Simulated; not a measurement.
# KGdSe2, a composed functional: a self-consistent calculation at fixed positions

Program: an electronic-structure code (development build), plane waves with its own PAW datasets. The cell is a known structure type with other elements put in, at an estimated volume. It was generated, and needn't be a real material.

## Input

Lengths are in Å, energies in eV and positions fractional. Keys for the starting density, mixing and convergence are left out.

```yaml
crystal:
  lattice:
    - [4.203008, 0.0, 0.0]
    - [-2.101504, 3.639912, 0.0]
    - [0.0, -2.426605, 7.713207]
  atoms:
    - { symbol: K, position: [0.0, 0.0, 0.0] }
    - { symbol: Gd, position: [0.5, 0.0, 0.5], spin: 7.0 }
    - { symbol: Se, position: [0.23346, 0.46692, 0.70038] }
    - { symbol: Se, position: [0.76654, 0.53308, 0.29962] }
kpoints:
  mp_grid: { grid: [3, 3, 1], shift: [0, 0, 0] }
magnetization:
  spin_polarized: true
scf:
  occupations: { method: gaussian, width: 0.126 }
hamiltonian:
  pseudopotentials: { kind: paw }
  xc:
    exchange: pbe
    correlation: pbe
    exx: { coeff: 0.447, omega: 0.177 }
basis:
  ecutwfc: 420
```

## Result

The hybrid ran on the mesh above. Its free energy and density were then corrected to a 5×5×3 mesh, by adding the change that a PBE run showed between the two meshes.

- Free energy: -21828.2692 eV per cell, -5457.0673 eV per atom (its zero depends on the PAW datasets)
- Valence electrons: 59
- k-points at the start of the run: 4
- Spin: collinear
- Total spin moment of the cell: about 7.0 μB

Electrons near each atom are the smooth valence density's integral over a sphere (radii in Å: K 1.40, Gd 1.40, Se 1.40). The spheres may overlap, only waves up to 11 Å⁻¹ are summed, and the values aren't ionic charges. The spin moments are the program's own, from other spheres that don't overlap.

| Atom | Electrons | Spin moment, μB |
|---|---|---|
| K 1 | 7.82 | 0.00 |
| Gd 2 | 15.55 | 7.02 |
| Se 3 | 15.17 | -0.03 |
| Se 4 | 15.17 | -0.03 |

Long-wave Fourier components of the smooth valence density, as its integral over the cell times exp(-iG·r), in electrons:

| h k l | d, Å | Re | Im |
|---|---|---|---|
| 0 0 1 | 7.713 | -17.4 | 0.00 |
| 0 0 2 | 3.857 | -2.11 | 0.00 |
| 0 1 -1 | 3.596 | -3.42 | 0.00 |
| 1 0 0 | 3.596 | -3.42 | 0.00 |
| 1 -1 0 | 3.596 | -3.42 | 0.00 |
| 0 1 0 | 3.472 | -6.21 | 0.00 |
| 1 0 -1 | 3.472 | -6.21 | 0.00 |
| 1 -1 1 | 3.472 | -6.21 | 0.00 |
| 0 1 -2 | 3.081 | 36.2 | 0.00 |
| 1 0 1 | 3.081 | 36.2 | 0.00 |
| 1 -1 -1 | 3.081 | 36.2 | 0.00 |
| 0 1 1 | 2.861 | 5.43 | 0.00 |
| 1 0 -2 | 2.861 | 5.43 | 0.00 |
| 1 -1 2 | 2.861 | 5.43 | 0.00 |

This state isn't known to be the ground state.
